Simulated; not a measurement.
# Ho2N2, PBE +U: a self-consistent calculation at fixed positions

Program: an electronic-structure code (development build), plane waves with its own PAW datasets. The cell is a known structure type with other elements put in, at an estimated volume. It was generated, and needn't be a real material.

## Input

Lengths are in Å, energies in eV and positions fractional. Keys for the starting density, mixing and convergence are left out.

```yaml
crystal:
  lattice:
    - [4.73640281, 2.3682014, 2.3682014]
    - [2.3682014, 4.73640281, 2.3682014]
    - [2.3682014, 2.3682014, 4.73640281]
  atoms:
    - { symbol: Ho, position: [0.0, 0.0, 0.0], spin: 4.0 }
    - { symbol: Ho, position: [0.5, 0.5, 0.5], spin: 4.0 }
    - { symbol: "N", position: [0.25, 0.25, 0.25] }
    - { symbol: "N", position: [0.75, 0.75, 0.75] }
kpoints:
  mp_grid: { grid: [6, 6, 6], shift: [0.5, 0.5, 0.5] }
magnetization:
  spin_polarized: true
scf:
  occupations: { method: fermi_dirac }
hamiltonian:
  pseudopotentials: { kind: paw }
  xc: pbe
  hubbard:
    projectors: all-electron-ortho-atomic
    sites: [{ species: Ho, l: f, u_eff: 3.83 }]
basis:
  ecutwfc: 420
```

## Result

- Free energy: -23411.7967 eV per cell, -5852.9492 eV per atom (its zero depends on the PAW datasets)
- Energy extrapolated to zero smearing: -23411.7927 eV per cell
- Valence electrons: 52
- k-points at the start of the run: 108 (the crystal's symmetry wasn't imposed)
- Spin: collinear
- Total spin moment of the cell: about 8.0 μB

Electrons near each atom are the smooth valence density's integral over a sphere (radii in Å: Ho 1.40, N 1.02). The spheres may overlap, only waves up to 11 Å⁻¹ are summed, and the values aren't ionic charges. The spin moments are the program's own, from other spheres that don't overlap.

| Atom | Electrons | Spin moment, μB |
|---|---|---|
| Ho 1 | 19.14 | 3.94 |
| Ho 2 | 19.14 | 3.94 |
| N 3 | 4.93 | -0.04 |
| N 4 | 4.93 | -0.04 |

Long-wave Fourier components of the smooth valence density, as its integral over the cell times exp(-iG·r), in electrons:

| h k l | d, Å | Re | Im |
|---|---|---|---|
| 0 1 1 | 2.735 | 18.7 | 0.00 |
| 1 0 1 | 2.735 | 18.7 | 0.00 |
| 1 1 0 | 2.735 | 18.7 | 0.00 |
| 2 2 2 | 2.735 | 18.7 | 0.00 |
| 1 1 2 | 2.368 | 27.7 | 0.00 |
| 1 2 1 | 2.368 | 27.7 | 0.00 |
| 2 1 1 | 2.368 | 27.7 | 0.00 |
| 0 1 -1 | 1.675 | 17.1 | 0.00 |
| 1 0 -1 | 1.675 | 17.1 | 0.00 |
| 1 -1 0 | 1.675 | 17.1 | 0.00 |
| 3 2 3 | 1.675 | 17.1 | 0.00 |
| 2 3 3 | 1.675 | 17.1 | 0.00 |
| 3 3 2 | 1.675 | 17.1 | 0.00 |
| 0 0 2 | 1.428 | 9.02 | 0.00 |

This state isn't known to be the ground state. An open f shell has many self-consistent states, and a run often ends in a higher one.
